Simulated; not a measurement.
# O6NbLaBa2, PBE: a self-consistent calculation at fixed positions

Program: an electronic-structure code (development build), plane waves with its own PAW datasets. The cell matches entry 1528503 of the Crystallography Open Database, at 1.010 times its volume per atom.

## Input

Lengths are in Å, energies in eV and positions fractional. Keys for the starting density, mixing and convergence are left out.

```yaml
crystal:
  lattice:
    - [3.056311, 3.05586, 4.316327]
    - [3.056311, -3.05586, 4.316327]
    - [3.108746, 3.05586, -4.316327]
  atoms:
    - { symbol: O, position: [0.28, 0.582, 0.302] }
    - { symbol: O, position: [0.72, 0.418, 0.698] }
    - { symbol: Nb, position: [0.5, 0.5, 1.0] }
    - { symbol: La, position: [0.0, 0.5, 0.5] }
    - { symbol: Ba, position: [0.7516, 0.9953, 0.2437] }
    - { symbol: Ba, position: [0.2484, 0.0047, 0.7563] }
    - { symbol: O, position: [0.271, 0.963, 0.192] }
    - { symbol: O, position: [0.229, 0.537, 0.808] }
    - { symbol: O, position: [0.729, 0.037, 0.808] }
    - { symbol: O, position: [0.771, 0.463, 0.192] }
kpoints:
  mp_grid: { grid: [4, 4, 4], shift: [0.5, 0.5, 0.0] }
magnetization:
  spin_polarized: false
scf:
  occupations: { method: fermi_dirac }
  lower_state_search: "off"
hamiltonian:
  pseudopotentials: { kind: paw }
  xc: pbe
basis:
  ecutwfc: 420
```

## Result

- Free energy: -26120.7846 eV per cell, -2612.0785 eV per atom (its zero depends on the PAW datasets)
- Energy extrapolated to zero smearing: -26120.7846 eV per cell
- Valence electrons: 80
- k-points at the start of the run: 20
- Spin: not polarised

Electrons near each atom are the smooth valence density's integral over a sphere (radii in Å: O 0.95, Nb 1.40, La 1.40, Ba 1.40). The spheres may overlap, only waves up to 11 Å⁻¹ are summed, and the values aren't ionic charges.

| Atom | Electrons |
|---|---|
| O 1 | 5.70 |
| O 2 | 5.70 |
| Nb 3 | 11.96 |
| La 4 | 8.40 |
| Ba 5 | 7.36 |
| Ba 6 | 7.36 |
| O 7 | 5.69 |
| O 8 | 5.69 |
| O 9 | 5.69 |
| O 10 | 5.69 |

Long-wave Fourier components of the smooth valence density, as its integral over the cell times exp(-iG·r), in electrons:

| h k l | d, Å | Re | Im |
|---|---|---|---|
| 0 0 1 | 5.031 | 7.31 | 0.00 |
| 1 1 0 | 5.003 | 11.6 | 0.00 |
| 0 1 -1 | 4.988 | -4.35 | 0.00 |
| 1 0 0 | 4.988 | -4.35 | 0.00 |
| 0 1 0 | 4.340 | -13.5 | 0.00 |
| 1 0 1 | 4.340 | -13.5 | 0.00 |
| 1 1 -1 | 4.316 | 14.9 | 0.00 |
| 1 1 1 | 3.083 | 6.38 | 0.00 |
| 0 1 -2 | 3.067 | -8.99 | 0.00 |
| 1 0 -1 | 3.067 | -8.99 | 0.00 |
| 1 -1 1 | 3.056 | 8.81 | 0.00 |
| 1 2 -1 | 3.054 | -12.3 | 0.00 |
| 2 1 0 | 3.054 | -12.3 | 0.00 |
| 0 1 1 | 2.626 | 4.09 | 0.00 |

This state isn't known to be the ground state.
